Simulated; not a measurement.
# Li4Dy4C8, r2SCAN: a self-consistent calculation at fixed positions

Program: an electronic-structure code (development build), plane waves with its own PAW datasets. The cell is a known structure type with other elements put in, then strained and with its atoms displaced. It was generated, and needn't be a real material.

## Input

Lengths are in Å, energies in eV and positions fractional. Keys for the starting density, mixing and convergence are left out.

```yaml
crystal:
  lattice:
    - [6.187379, -0.095669, -0.136836]
    - [-0.094976, 6.121911, 0.044901]
    - [-3.182829, 0.087354, 5.572191]
  atoms:
    - { symbol: Li, position: [0.256923, 0.652428, 0.997589] }
    - { symbol: Li, position: [0.740071, 0.138403, 0.527093] }
    - { symbol: Li, position: [0.702618, 0.380155, 0.00075] }
    - { symbol: Li, position: [0.267604, 0.886666, 0.509632] }
    - { symbol: Dy, position: [0.271225, 0.133343, 0.990952] }
    - { symbol: Dy, position: [0.757865, 0.635532, 0.497356] }
    - { symbol: Dy, position: [0.752004, 0.875064, 0.009989] }
    - { symbol: Dy, position: [0.314219, 0.360229, 0.522244] }
    - { symbol: C, position: [0.956939, 0.172582, 0.189275] }
    - { symbol: C, position: [0.003354, 0.648004, 0.295248] }
    - { symbol: C, position: [0.984059, 0.869108, 0.778932] }
    - { symbol: C, position: [0.024276, 0.359282, 0.68905] }
    - { symbol: C, position: [0.447084, 0.097456, 0.745961] }
    - { symbol: C, position: [0.550531, 0.619699, 0.738129] }
    - { symbol: C, position: [0.589304, 0.942551, 0.261768] }
    - { symbol: C, position: [0.436358, 0.398948, 0.244638] }
kpoints:
  mp_grid: { grid: [4, 3, 3], shift: [0.0, 0.0, 0.0] }
magnetization:
  spin_polarized: false
scf:
  occupations: { method: fermi_dirac }
  lower_state_search: standard
hamiltonian:
  pseudopotentials: { kind: paw }
  xc: r2scan
basis:
  ecutwfc: 500
```

## Result

- Free energy: -45270.4871 eV per cell, -2829.4054 eV per atom (its zero depends on the PAW datasets)
- Energy extrapolated to zero smearing: -45270.1410 eV per cell
- Valence electrons: 124
- k-points at the start of the run: 19
- Spin: not polarised

Electrons near each atom are the smooth valence density's integral over a sphere (radii in Å: Li 1.40, Dy 1.40, C 1.06). The spheres may overlap, only waves up to 11 Å⁻¹ are summed, and the values aren't ionic charges.

| Atom | Electrons |
|---|---|
| Li 1 | 3.10 |
| Li 2 | 3.46 |
| Li 3 | 3.39 |
| Li 4 | 3.34 |
| Dy 5 | 18.42 |
| Dy 6 | 18.33 |
| Dy 7 | 18.47 |
| Dy 8 | 18.51 |
| C 9 | 3.41 |
| C 10 | 3.46 |
| C 11 | 3.57 |
| C 12 | 3.51 |
| C 13 | 3.78 |
| C 14 | 3.65 |
| C 15 | 3.60 |
| C 16 | 3.64 |

Long-wave Fourier components of the smooth valence density, as its integral over the cell times exp(-iG·r), in electrons:

| h k l | d, Å | Re | Im |
|---|---|---|---|
| 0 1 0 | 6.119 | 2.14 | -1.80 |
| 0 0 1 | 5.500 | -0.71 | 2.75 |
| 1 0 -1 | 5.479 | -2.40 | 0.38 |
| 1 0 0 | 5.304 | -8.14 | 2.49 |
| 1 -1 -1 | 4.152 | -5.57 | 1.88 |
| 0 1 1 | 4.119 | 38.5 | -0.89 |
| 0 1 -1 | 4.063 | 34.1 | -0.19 |
| 1 -1 0 | 4.048 | 41.4 | -6.26 |
| 1 1 -1 | 4.015 | -4.59 | -0.28 |
| 1 1 0 | 3.970 | -37.8 | 8.23 |
| 1 0 -2 | 3.208 | -5.39 | 0.30 |
| 1 0 1 | 3.103 | 6.91 | -1.83 |
| 2 0 -1 | 3.091 | -3.25 | -6.77 |
| 0 2 0 | 3.060 | -4.99 | -0.22 |

This state isn't known to be the ground state.
